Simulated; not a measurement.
# Ga4Na, r2SCAN: a self-consistent calculation at fixed positions

Program: an electronic-structure code (development build), plane waves with its own PAW datasets. The cell is strained, with displaced atoms. It was generated, and needn't be a real material.

## Input

Lengths are in Å, energies in eV and positions fractional. Keys for the starting density, mixing and convergence are left out.

```yaml
crystal:
  lattice:
    - [0.02885, 4.373054, 0.00819]
    - [4.22075, 0.02885, 0.018519]
    - [2.100264, 2.190101, -5.525556]
  atoms:
    - { symbol: Ga, position: [0.3803, 0.379743, 0.260853] }
    - { symbol: Ga, position: [0.614475, 0.656321, 0.732504] }
    - { symbol: Na, position: [0.023518, 0.006508, 0.005274] }
    - { symbol: Ga, position: [0.764289, 0.236628, 0.480107] }
    - { symbol: Ga, position: [0.25157, 0.775798, 0.483953] }
kpoints:
  mp_grid: { grid: [5, 5, 3], shift: [0.0, 0.5, 0.5] }
magnetization:
  spin_polarized: false
scf:
  occupations: { method: fermi_dirac }
  lower_state_search: "off"
hamiltonian:
  pseudopotentials: { kind: paw }
  xc: r2scan
basis:
  ecutwfc: 500
```

## Result

- Free energy: -16649.9615 eV per cell, -3329.9923 eV per atom (its zero depends on the PAW datasets)
- Energy extrapolated to zero smearing: -16649.9395 eV per cell
- Valence electrons: 61
- k-points at the start of the run: 38
- Spin: not polarised

Electrons near each atom are the smooth valence density's integral over a sphere (radii in Å: Ga 1.40, Na 1.40). The spheres may overlap, only waves up to 11 Å⁻¹ are summed, and the values aren't ionic charges.

| Atom | Electrons |
|---|---|
| Ga 1 | 12.21 |
| Ga 2 | 12.10 |
| Na 3 | 8.18 |
| Ga 4 | 12.18 |
| Ga 5 | 12.18 |

Long-wave Fourier components of the smooth valence density, as its integral over the cell times exp(-iG·r), in electrons:

| h k l | d, Å | Re | Im |
|---|---|---|---|
| 0 0 1 | 5.539 | -16.8 | -2.89 |
| 1 0 0 | 4.072 | -7.44 | -1.39 |
| 1 0 1 | 4.062 | -5.96 | -1.84 |
| 0 1 0 | 3.955 | -3.51 | 1.12 |
| 0 1 1 | 3.932 | -10.0 | 0.60 |
| 1 1 1 | 3.057 | 6.45 | -3.31 |
| 1 -1 0 | 3.017 | 6.46 | 1.83 |
| 1 0 -1 | 2.826 | 18.4 | -0.66 |
| 1 0 2 | 2.816 | 21.5 | -0.46 |
| 0 1 -1 | 2.791 | 18.7 | -1.69 |
| 0 0 2 | 2.769 | 6.21 | 2.74 |
| 0 1 2 | 2.767 | 22.3 | -1.18 |
| 1 1 0 | 2.687 | 22.5 | -2.62 |
| 1 1 2 | 2.667 | 20.3 | 0.85 |

This state isn't known to be the ground state.
